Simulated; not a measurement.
# O10Sr2CsTa3, a composed functional: a self-consistent calculation at fixed positions

Program: an electronic-structure code (development build), plane waves with its own PAW datasets. The cell is strained, with displaced atoms. It was generated, and needn't be a real material.

## Input

Lengths are in Å, energies in eV and positions fractional. Keys for the starting density, mixing and convergence are left out.

```yaml
crystal:
  lattice:
    - [3.97278056, -0.0561728, 0.19381959]
    - [-0.0561728, 3.86458297, -0.01299757]
    - [0.77229079, -0.05178993, 16.15615691]
  atoms:
    - { symbol: O, position: [0.01080259, 0.51580309, 0.2541708] }
    - { symbol: O, position: [0.51145857, 0.99099544, 0.25788535] }
    - { symbol: O, position: [0.00733472, 0.50351354, 0.74456407] }
    - { symbol: O, position: [0.53075813, 0.00545343, 0.73901457] }
    - { symbol: Sr, position: [0.49694181, 0.51070554, 0.14575986] }
    - { symbol: Sr, position: [0.4826414, 0.49888719, 0.85351883] }
    - { symbol: O, position: [0.99709152, 0.00052185, 0.39770893] }
    - { symbol: O, position: [0.98795889, 0.98915825, 0.60605628] }
    - { symbol: Cs, position: [0.53124483, 0.50721615, 0.50540143] }
    - { symbol: Ta, position: [0.00332903, 0.01024152, 0.28733201] }
    - { symbol: Ta, position: [0.99692139, 0.03298782, 0.7175893] }
    - { symbol: O, position: [0.01461845, 0.00953235, 0.12351513] }
    - { symbol: O, position: [0.01322185, 0.99755082, 0.86709789] }
    - { symbol: O, position: [0.01057851, 0.53298156, 0.00048765] }
    - { symbol: O, position: [0.49013099, 0.98674242, 0.99860334] }
    - { symbol: Ta, position: [0.01734766, 0.00523106, 0.99686569] }
kpoints:
  mp_grid: { grid: [5, 5, 2], shift: [0.5, 0.5, 0.5] }
magnetization:
  spin_polarized: false
scf:
  occupations: { method: fermi_dirac }
  lower_state_search: "off"
hamiltonian:
  pseudopotentials: { kind: paw }
  xc: { exchange: b88, correlation: vwn5 }
basis:
  ecutwfc: 420
```

## Result

- Free energy: -48910.2939 eV per cell, -3056.8934 eV per atom (its zero depends on the PAW datasets)
- Energy extrapolated to zero smearing: -48910.2939 eV per cell
- Valence electrons: 128
- k-points at the start of the run: 25
- Spin: not polarised

Electrons near each atom are the smooth valence density's integral over a sphere (radii in Å: O 0.95, Sr 1.40, Cs 1.40, Ta 1.40). The spheres may overlap, only waves up to 11 Å⁻¹ are summed, and the values aren't ionic charges.

| Atom | Electrons |
|---|---|
| O 1 | 5.83 |
| O 2 | 5.79 |
| O 3 | 5.87 |
| O 4 | 5.85 |
| Sr 5 | 8.05 |
| Sr 6 | 8.06 |
| O 7 | 5.75 |
| O 8 | 5.74 |
| Cs 9 | 6.72 |
| Ta 10 | 11.86 |
| Ta 11 | 12.15 |
| O 12 | 5.71 |
| O 13 | 5.72 |
| O 14 | 5.91 |
| O 15 | 5.84 |
| Ta 16 | 12.01 |

Long-wave Fourier components of the smooth valence density, as the integral over the cell of the density times exp(-iG·r), in electrons:

| h k l | d, Å | Re | Im |
|---|---|---|---|
| 0 0 1 | 16.099 | 19.8 | 1.04 |
| 0 0 2 | 8.050 | -15.4 | 0.15 |
| 0 0 3 | 5.366 | 12.2 | -0.17 |
| 0 0 4 | 4.025 | 24.5 | -0.87 |
| 1 0 0 | 3.958 | 29.1 | -1.10 |
| 1 0 1 | 3.932 | 0.14 | -3.58 |
| 0 1 0 | 3.863 | 28.6 | 0.46 |
| 0 1 -1 | 3.761 | -1.26 | 0.99 |
| 1 0 -1 | 3.760 | 1.78 | -4.37 |
| 0 1 1 | 3.753 | 2.39 | 1.50 |
| 1 0 2 | 3.695 | -4.31 | -0.19 |
| 0 1 -2 | 3.489 | -4.50 | 1.55 |
| 0 1 2 | 3.477 | -4.64 | 3.44 |
| 1 0 -2 | 3.424 | -5.90 | -2.00 |

This state isn't known to be the ground state.
